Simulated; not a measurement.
# As2Mn2YbIn, PBEsol +U: a self-consistent calculation at fixed positions

Program: an electronic-structure code (development build), plane waves with its own PAW datasets. The cell is a crystal's, with a point defect. It was generated, and needn't be a real material.

## Input

Lengths are in Å, energies in eV and positions fractional. Keys for the starting density, mixing and convergence are left out.

```yaml
crystal:
  lattice:
    - [2.33174, 4.051425, -0.013903]
    - [-2.339461, 4.055883, -0.013533]
    - [-0.000609, -0.026103, 7.709216]
  atoms:
    - { symbol: As, position: [0.320902, 0.344479, 0.255073] }
    - { symbol: As, position: [0.659529, 0.660482, 0.741309] }
    - { symbol: Mn, position: [0.324693, 0.346471, 0.619166] }
    - { symbol: Mn, position: [0.652986, 0.672872, 0.379114] }
    - { symbol: Yb, position: [0.004658, 0.999231, 0.99737] }
    - { symbol: In, position: [0.018287, 0.080577, 0.59592] }
kpoints:
  mp_grid: { grid: [5, 5, 3], shift: [0.0, 0.5, 0.5] }
magnetization:
  spin_polarized: false
scf:
  occupations: { method: cold, width: 0.0755 }
hamiltonian:
  pseudopotentials: { kind: paw }
  xc: pbesol
  hubbard:
    projectors: all-electron-ortho-atomic
    sites:
      - { species: Mn, l: d, u_eff: 1.45 }
      - { species: Yb, l: f, u_eff: 3.58 }
basis:
  ecutwfc: 420
```

## Result

- Free energy: -36558.0941 eV per cell, -6093.0157 eV per atom (its zero depends on the PAW datasets)
- Energy extrapolated to zero smearing: -36558.0926 eV per cell
- Valence electrons: 97
- k-points at the start of the run: 38
- Spin: not polarised

Electrons near each atom are the smooth valence density's integral over a sphere (radii in Å: As 1.40, Mn 1.40, Yb 1.40, In 1.40). The spheres may overlap, only waves up to 11 Å⁻¹ are summed, and the values aren't ionic charges.

| Atom | Electrons |
|---|---|
| As 1 | 13.81 |
| As 2 | 13.96 |
| Mn 3 | 14.33 |
| Mn 4 | 13.96 |
| Yb 5 | 21.94 |
| In 6 | 11.69 |

Eigenvalues of the Hubbard occupation matrices (for one spin):

- Mn 3 3d: 0.50 0.51 0.64 0.69 0.70
- Mn 4 3d: 0.29 0.48 0.66 0.71 0.82
- Yb 5 4f: 0.99 0.99 0.99 1.00 1.00 1.00 1.00

Long-wave Fourier components of the smooth valence density, as its integral over the cell times exp(-iG·r), in electrons:

| h k l | d, Å | Re | Im |
|---|---|---|---|
| 0 0 1 | 7.709 | -9.18 | 6.92 |
| 1 1 0 | 4.054 | 4.29 | -6.48 |
| 0 1 0 | 4.051 | 1.76 | -3.57 |
| 1 0 0 | 4.044 | 4.47 | -3.28 |
| 0 0 2 | 3.854 | 0.26 | -8.44 |
| 1 1 -1 | 3.598 | 11.8 | -1.16 |
| 0 1 -1 | 3.591 | 23.8 | -1.22 |
| 1 0 -1 | 3.586 | 25.4 | -4.18 |
| 0 1 1 | 3.581 | 18.1 | 7.07 |
| 1 1 1 | 3.578 | 29.1 | 9.02 |
| 1 0 1 | 3.576 | 14.5 | 5.78 |
| 1 1 -2 | 2.803 | 13.9 | 3.15 |
| 0 1 -2 | 2.797 | 46.4 | 2.59 |
| 1 0 -2 | 2.795 | 43.1 | 6.52 |

This state isn't known to be the ground state.
